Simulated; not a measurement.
# NdCa7S8, r2SCAN: a self-consistent calculation at fixed positions

Program: an electronic-structure code (development build), plane waves with its own PAW datasets. The cell is a crystal's, with a point defect. It was generated, and needn't be a real material.

## Input

Lengths are in Å, energies in eV and positions fractional. Keys for the starting density, mixing and convergence are left out.

```yaml
crystal:
  lattice:
    - [0.0, 5.67180151, 5.67180151]
    - [5.67180151, 0.0, 5.67180151]
    - [5.67180151, 5.67180151, 0.0]
  atoms:
    - { symbol: Nd, position: [0.0, 0.0, 0.0], spin: 3.0 }
    - { symbol: Ca, position: [0.0, 0.0, 0.5] }
    - { symbol: Ca, position: [0.0, 0.5, 0.0] }
    - { symbol: Ca, position: [0.0, 0.5, 0.5] }
    - { symbol: Ca, position: [0.5, 0.0, 0.0] }
    - { symbol: Ca, position: [0.5, 0.0, 0.5] }
    - { symbol: Ca, position: [0.5, 0.5, 0.0] }
    - { symbol: Ca, position: [0.5, 0.5, 0.5] }
    - { symbol: S, position: [0.25, 0.25, 0.25] }
    - { symbol: S, position: [0.25, 0.25, 0.75] }
    - { symbol: S, position: [0.25, 0.75, 0.25] }
    - { symbol: S, position: [0.25, 0.75, 0.75] }
    - { symbol: S, position: [0.75, 0.25, 0.25] }
    - { symbol: S, position: [0.75, 0.25, 0.75] }
    - { symbol: S, position: [0.75, 0.75, 0.25] }
    - { symbol: S, position: [0.75, 0.75, 0.75] }
kpoints:
  mp_grid: { grid: [3, 3, 3], shift: [0.0, 0.0, 0.0] }
magnetization:
  spin_polarized: true
scf:
  occupations: { method: fermi_dirac, width: 0.0625 }
hamiltonian:
  pseudopotentials: { kind: paw }
  xc: r2scan
basis:
  ecutwfc: 500
total_charge: 1
```

## Result

- Free energy: -27391.4757 eV per cell, -1711.9672 eV per atom (its zero depends on the PAW datasets)
- Energy extrapolated to zero smearing: -27391.4757 eV per cell
- Valence electrons: 131
- k-points at the start of the run: 14 (the crystal's symmetry wasn't imposed)
- Spin: collinear
- Total spin moment of the cell: about 3.0 μB

Electrons near each atom are the smooth valence density's integral over a sphere (radii in Å: Nd 1.40, Ca 1.40, S 1.32). The spheres may overlap, only waves up to 11 Å⁻¹ are summed, and the values aren't ionic charges. The spin moments are the program's own, from other spheres that don't overlap.

| Atom | Electrons | Spin moment, μB |
|---|---|---|
| Nd 1 | 11.42 | 3.03 |
| Ca 2 | 8.43 | 0.00 |
| Ca 3 | 8.43 | 0.00 |
| Ca 4 | 8.43 | 0.00 |
| Ca 5 | 8.43 | 0.00 |
| Ca 6 | 8.43 | 0.00 |
| Ca 7 | 8.43 | 0.00 |
| Ca 8 | 8.42 | -0.01 |
| S 9 | 5.41 | 0.00 |
| S 10 | 5.43 | -0.02 |
| S 11 | 5.43 | -0.02 |
| S 12 | 5.43 | -0.02 |
| S 13 | 5.43 | -0.02 |
| S 14 | 5.43 | -0.02 |
| S 15 | 5.43 | -0.02 |
| S 16 | 5.41 | 0.00 |

Long-wave Fourier components of the smooth valence density, as its integral over the cell times exp(-iG·r), in electrons:

| h k l | d, Å | Re | Im |
|---|---|---|---|
| 0 0 1 | 6.549 | 3.00 | 0.00 |
| 0 1 0 | 6.549 | 3.00 | 0.00 |
| 1 0 0 | 6.549 | 3.00 | 0.00 |
| 1 1 1 | 6.549 | 3.00 | 0.00 |
| 0 1 1 | 5.672 | 2.61 | 0.00 |
| 1 0 1 | 5.672 | 2.61 | 0.00 |
| 1 1 0 | 5.672 | 2.61 | 0.00 |
| 0 1 -1 | 4.011 | 1.88 | 0.00 |
| 1 0 -1 | 4.011 | 1.88 | 0.00 |
| 1 1 2 | 4.011 | 1.88 | 0.00 |
| 1 2 1 | 4.011 | 1.88 | 0.00 |
| 1 -1 0 | 4.011 | 1.88 | 0.00 |
| 2 1 1 | 4.011 | 1.88 | 0.00 |
| 0 1 2 | 3.420 | 1.35 | 0.00 |

This state isn't known to be the ground state. An open f shell has many self-consistent states, and a run often ends in a higher one.
